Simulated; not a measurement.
# Ba2Fe2Br6, a composed functional: a self-consistent calculation at fixed positions

Program: an electronic-structure code (development build), plane waves with its own PAW datasets. The cell is a known structure type with other elements put in, at an estimated volume. It was generated, and needn't be a real material.

## Input

Lengths are in Å, energies in eV and positions fractional. Keys for the starting density, mixing and convergence are left out.

```yaml
crystal:
  lattice:
    - [7.01895, 0.0, 0.0]
    - [-3.509475, 6.078594, 0.0]
    - [0.0, 0.0, 5.525653]
  atoms:
    - { symbol: Ba, position: [0.33333, 0.66667, 0.24064] }
    - { symbol: Ba, position: [0.66667, 0.33333, 0.74064] }
    - { symbol: Fe, position: [0.0, 0.0, 0.99046] }
    - { symbol: Fe, position: [0.0, 0.0, 0.49046] }
    - { symbol: Br, position: [0.16846, 0.33692, 0.73768] }
    - { symbol: Br, position: [0.66308, 0.83154, 0.74047] }
    - { symbol: Br, position: [0.16846, 0.83154, 0.74047] }
    - { symbol: Br, position: [0.83154, 0.66308, 0.24047] }
    - { symbol: Br, position: [0.33692, 0.16846, 0.24047] }
    - { symbol: Br, position: [0.83154, 0.16846, 0.24047] }
kpoints:
  mp_grid: { grid: [2, 2, 2], shift: [0, 0, 0] }
magnetization:
  spin_polarized: false
scf:
  occupations: { method: fermi_dirac, width: 0.0105 }
hamiltonian:
  pseudopotentials: { kind: paw }
  xc:
    exchange: pbe
    correlation: pbe
    exx: { coeff: 0.14, omega: 0.236 }
basis:
  ecutwfc: 420
```

## Result

The hybrid ran on the mesh above. Its free energy and density were then corrected to a 3×3×3 mesh, by adding the change that a PBE run showed between the two meshes.

- Free energy: -37577.1627 eV per cell, -3757.7163 eV per atom (its zero depends on the PAW datasets)
- Valence electrons: 94
- k-points at the start of the run: 6
- Spin: not polarised

Electrons near each atom are the smooth valence density's integral over a sphere (radii in Å: Ba 1.40, Fe 1.40, Br 1.40). The spheres may overlap, only waves up to 11 Å⁻¹ are summed, and the values aren't ionic charges.

| Atom | Electrons |
|---|---|
| Ba 1 | 7.32 |
| Ba 2 | 7.32 |
| Fe 3 | 15.87 |
| Fe 4 | 15.88 |
| Br 5 | 6.24 |
| Br 6 | 6.24 |
| Br 7 | 6.24 |
| Br 8 | 6.24 |
| Br 9 | 6.24 |
| Br 10 | 6.24 |

Long-wave Fourier components of the smooth valence density, as its integral over the cell times exp(-iG·r), in electrons:

| h k l | d, Å | Re | Im |
|---|---|---|---|
| 0 1 0 | 6.079 | 27.2 | 0.00 |
| 1 0 0 | 6.079 | 27.2 | 0.00 |
| 1 -1 0 | 6.079 | 27.2 | 0.00 |
| 0 0 1 | 5.526 | -0.10 | -0.01 |
| 0 1 1 | 4.089 | 1.35 | 0.14 |
| 0 1 -1 | 4.089 | -1.27 | 0.13 |
| 1 0 1 | 4.089 | -1.36 | 0.00 |
| 1 0 -1 | 4.089 | 1.28 | 0.00 |
| 1 -1 1 | 4.089 | 1.28 | 0.00 |
| 1 -1 -1 | 4.089 | -1.36 | 0.00 |
| 1 1 0 | 3.510 | 26.2 | 0.00 |
| 1 -2 0 | 3.510 | 26.2 | 0.00 |
| 2 -1 0 | 3.510 | 26.2 | 0.00 |
| 0 2 0 | 3.039 | 10.9 | 0.00 |

This state isn't known to be the ground state.
